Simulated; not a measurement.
# Bi2GeNd, a composed functional: a self-consistent calculation at fixed positions

Program: an electronic-structure code (development build), plane waves with its own PAW datasets. The cell is a known structure type with other elements put in, then strained and with its atoms displaced. It was generated, and needn't be a real material.

## Input

Lengths are in Å, energies in eV and positions fractional. Keys for the starting density, mixing and convergence are left out.

```yaml
crystal:
  lattice:
    - [-0.041441, 3.771187, 3.766207]
    - [3.779817, -0.058264, 3.78303]
    - [3.747714, 3.755908, -0.026162]
  atoms:
    - { symbol: Bi, position: [0.302816, 0.173411, 0.254726] }
    - { symbol: Bi, position: [0.559262, 0.486311, 0.503244] }
    - { symbol: Ge, position: [0.99486, 0.017232, 0.96196] }
    - { symbol: Nd, position: [0.761171, 0.762729, 0.748242], spin: 3.0 }
kpoints:
  mp_grid: { grid: [4, 4, 4], shift: [0.0, 0.0, 0.0] }
magnetization:
  spin_polarized: true
scf:
  occupations: { method: fermi_dirac }
hamiltonian:
  pseudopotentials: { kind: paw }
  xc:
    exchange: { pbe: { weight: 1.0, kappa: 0.948, mu: 0.1147 } }
    correlation: lyp
basis:
  ecutwfc: 420
```

## Result

- Free energy: -35841.7531 eV per cell, -8960.4383 eV per atom (its zero depends on the PAW datasets)
- Energy extrapolated to zero smearing: -35841.6488 eV per cell
- Valence electrons: 58
- k-points at the start of the run: 36
- Spin: collinear
- Total spin moment of the cell: about 3.6 μB

Electrons near each atom are the smooth valence density's integral over a sphere (radii in Å: Bi 1.40, Ge 1.40, Nd 1.40). The spheres may overlap, only waves up to 11 Å⁻¹ are summed, and the values aren't ionic charges. The spin moments are the program's own, from other spheres that don't overlap.

| Atom | Electrons | Spin moment, μB |
|---|---|---|
| Bi 1 | 12.85 | 0.01 |
| Bi 2 | 12.99 | 0.01 |
| Ge 3 | 12.76 | 0.04 |
| Nd 4 | 11.62 | 3.39 |

Long-wave Fourier components of the smooth valence density, as its integral over the cell times exp(-iG·r), in electrons:

| h k l | d, Å | Re | Im |
|---|---|---|---|
| 0 1 0 | 4.415 | 6.42 | -2.33 |
| 1 0 0 | 4.389 | -1.43 | 3.56 |
| 0 0 1 | 4.366 | -0.02 | 1.62 |
| 1 1 1 | 4.326 | -1.49 | 6.49 |
| 1 0 1 | 3.792 | 2.04 | 3.11 |
| 1 1 0 | 3.788 | 2.31 | -3.79 |
| 0 1 1 | 3.784 | 3.43 | -1.58 |
| 1 -1 0 | 2.705 | 25.8 | -6.84 |
| 0 1 -1 | 2.695 | 27.2 | 0.53 |
| 1 0 -1 | 2.680 | 27.6 | -6.76 |
| 1 2 1 | 2.673 | 26.7 | 1.64 |
| 2 1 1 | 2.665 | 26.3 | -5.15 |
| 1 1 2 | 2.653 | 26.9 | 1.22 |
| 1 -1 1 | 2.305 | -1.67 | 6.33 |

This state isn't known to be the ground state. An open f shell has many self-consistent states, and a run often ends in a higher one.
